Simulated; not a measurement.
# Y, PBE: a self-consistent calculation at fixed positions

Program: an electronic-structure code (development build), plane waves with its own PAW datasets. The cell is a known structure type with other elements put in, at an estimated volume. It was generated, and needn't be a real material.

## Input

Lengths are in Å, energies in eV and positions fractional. Keys for the starting density, mixing and convergence are left out.

```yaml
crystal:
  lattice:
    - [-2.134752, 2.134752, 2.134752]
    - [2.134752, -2.134752, 2.134752]
    - [2.134752, 2.134752, -2.134752]
  atoms:
    - { symbol: "Y", position: [0.0, 0.0, 0.0] }
kpoints:
  mp_grid: { grid: [6, 6, 6], shift: [0.5, 0.5, 0.5] }
magnetization:
  spin_polarized: false
scf:
  occupations: { method: fermi_dirac }
  lower_state_search: "off"
hamiltonian:
  pseudopotentials: { kind: paw }
  xc: pbe
basis:
  ecutwfc: 420
```

## Result

- Free energy: -3848.4910 eV per cell, -3848.4910 eV per atom (its zero depends on the PAW datasets)
- Energy extrapolated to zero smearing: -3848.4474 eV per cell
- Valence electrons: 11
- k-points at the start of the run: 14
- Spin: not polarised

Electrons near each atom are the smooth valence density's integral over a sphere (radii in Å: Y 1.40). The spheres may overlap, only waves up to 11 Å⁻¹ are summed, and the values aren't ionic charges.

| Atom | Electrons |
|---|---|
| Y 1 | 8.72 |

Long-wave Fourier components of the smooth valence density, as its integral over the cell times exp(-iG·r), in electrons:

| h k l | d, Å | Re | Im |
|---|---|---|---|
| 0 0 1 | 3.019 | 5.17 | 0.00 |
| 0 1 0 | 3.019 | 5.17 | 0.00 |
| 0 1 -1 | 3.019 | 5.17 | 0.00 |
| 1 0 0 | 3.019 | 5.17 | 0.00 |
| 1 0 -1 | 3.019 | 5.17 | 0.00 |
| 1 -1 0 | 3.019 | 5.17 | 0.00 |
| 1 1 -1 | 2.135 | 3.35 | 0.00 |
| 1 -1 1 | 2.135 | 3.35 | 0.00 |
| 1 -1 -1 | 2.135 | 3.35 | 0.00 |
| 1 0 1 | 1.743 | 2.09 | 0.00 |
| 1 1 0 | 1.743 | 2.09 | 0.00 |
| 1 1 -2 | 1.743 | 2.09 | 0.00 |
| 1 -2 1 | 1.743 | 2.09 | 0.00 |
| 2 0 -1 | 1.743 | 2.09 | 0.00 |

This state isn't known to be the ground state.
